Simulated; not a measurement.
# Cd2Rh4O8, r2SCAN: a self-consistent calculation at fixed positions

Program: an electronic-structure code (development build), plane waves with its own PAW datasets. The cell is strained, with displaced atoms. It was generated, and needn't be a real material.

## Input

Lengths are in Å, energies in eV and positions fractional. Keys for the starting density, mixing and convergence are left out.

```yaml
crystal:
  lattice:
    - [0.203393, 4.339974, 4.296353]
    - [4.295953, 0.197644, 4.302102]
    - [4.482426, 4.532197, 0.01117]
  atoms:
    - { symbol: Cd, position: [0.99823, 0.01211, 0.990569] }
    - { symbol: Cd, position: [0.250873, 0.255805, 0.241311] }
    - { symbol: Rh, position: [0.625279, 0.613872, 0.631144] }
    - { symbol: Rh, position: [0.115151, 0.643067, 0.62247] }
    - { symbol: Rh, position: [0.627055, 0.629901, 0.116021] }
    - { symbol: Rh, position: [0.621938, 0.124549, 0.62586] }
    - { symbol: O, position: [0.384055, 0.400529, 0.394078] }
    - { symbol: O, position: [0.428289, 0.856755, 0.852078] }
    - { symbol: O, position: [0.382695, 0.401388, 0.823245] }
    - { symbol: O, position: [0.869871, 0.416313, 0.855066] }
    - { symbol: O, position: [0.821696, 0.394298, 0.397683] }
    - { symbol: O, position: [0.84372, 0.874098, 0.862364] }
    - { symbol: O, position: [0.390804, 0.833371, 0.388337] }
    - { symbol: O, position: [0.860031, 0.852931, 0.420273] }
kpoints:
  mp_grid: { grid: [4, 4, 4], shift: [0.5, 0.0, 0.5] }
magnetization:
  spin_polarized: false
scf:
  occupations: { method: fermi_dirac }
  lower_state_search: "off"
hamiltonian:
  pseudopotentials: { kind: paw }
  xc: r2scan
basis:
  ecutwfc: 500
```

## Result

- Free energy: -46738.7683 eV per cell, -3338.4835 eV per atom (its zero depends on the PAW datasets)
- Energy extrapolated to zero smearing: -46738.7673 eV per cell
- Valence electrons: 156
- k-points at the start of the run: 32
- Spin: not polarised

Electrons near each atom are the smooth valence density's integral over a sphere (radii in Å: Cd 1.40, Rh 1.40, O 0.95). The spheres may overlap, only waves up to 11 Å⁻¹ are summed, and the values aren't ionic charges.

| Atom | Electrons |
|---|---|
| Cd 1 | 19.07 |
| Cd 2 | 18.97 |
| Rh 3 | 16.84 |
| Rh 4 | 16.88 |
| Rh 5 | 16.69 |
| Rh 6 | 16.86 |
| O 7 | 5.73 |
| O 8 | 5.79 |
| O 9 | 5.77 |
| O 10 | 5.80 |
| O 11 | 5.78 |
| O 12 | 5.78 |
| O 13 | 5.75 |
| O 14 | 5.74 |

Long-wave Fourier components of the smooth valence density, as its integral over the cell times exp(-iG·r), in electrons:

| h k l | d, Å | Re | Im |
|---|---|---|---|
| 1 1 1 | 5.127 | -7.85 | -6.92 |
| 0 0 1 | 5.109 | -6.31 | 9.79 |
| 0 1 0 | 4.824 | -7.25 | 6.96 |
| 1 0 0 | 4.815 | -6.96 | 8.05 |
| 1 0 1 | 4.324 | -1.91 | 0.35 |
| 1 1 0 | 4.294 | 0.30 | -0.36 |
| 0 1 1 | 4.274 | 0.14 | -0.80 |
| 1 1 2 | 3.187 | 29.3 | 0.96 |
| 2 1 1 | 3.048 | 28.7 | -0.29 |
| 0 1 -1 | 3.045 | 28.3 | -2.55 |
| 1 2 1 | 3.035 | 28.2 | -3.43 |
| 1 0 -1 | 3.023 | 28.5 | -0.25 |
| 1 -1 0 | 2.911 | 27.6 | 0.88 |
| 2 1 2 | 2.672 | 26.3 | -24.1 |

This state isn't known to be the ground state.
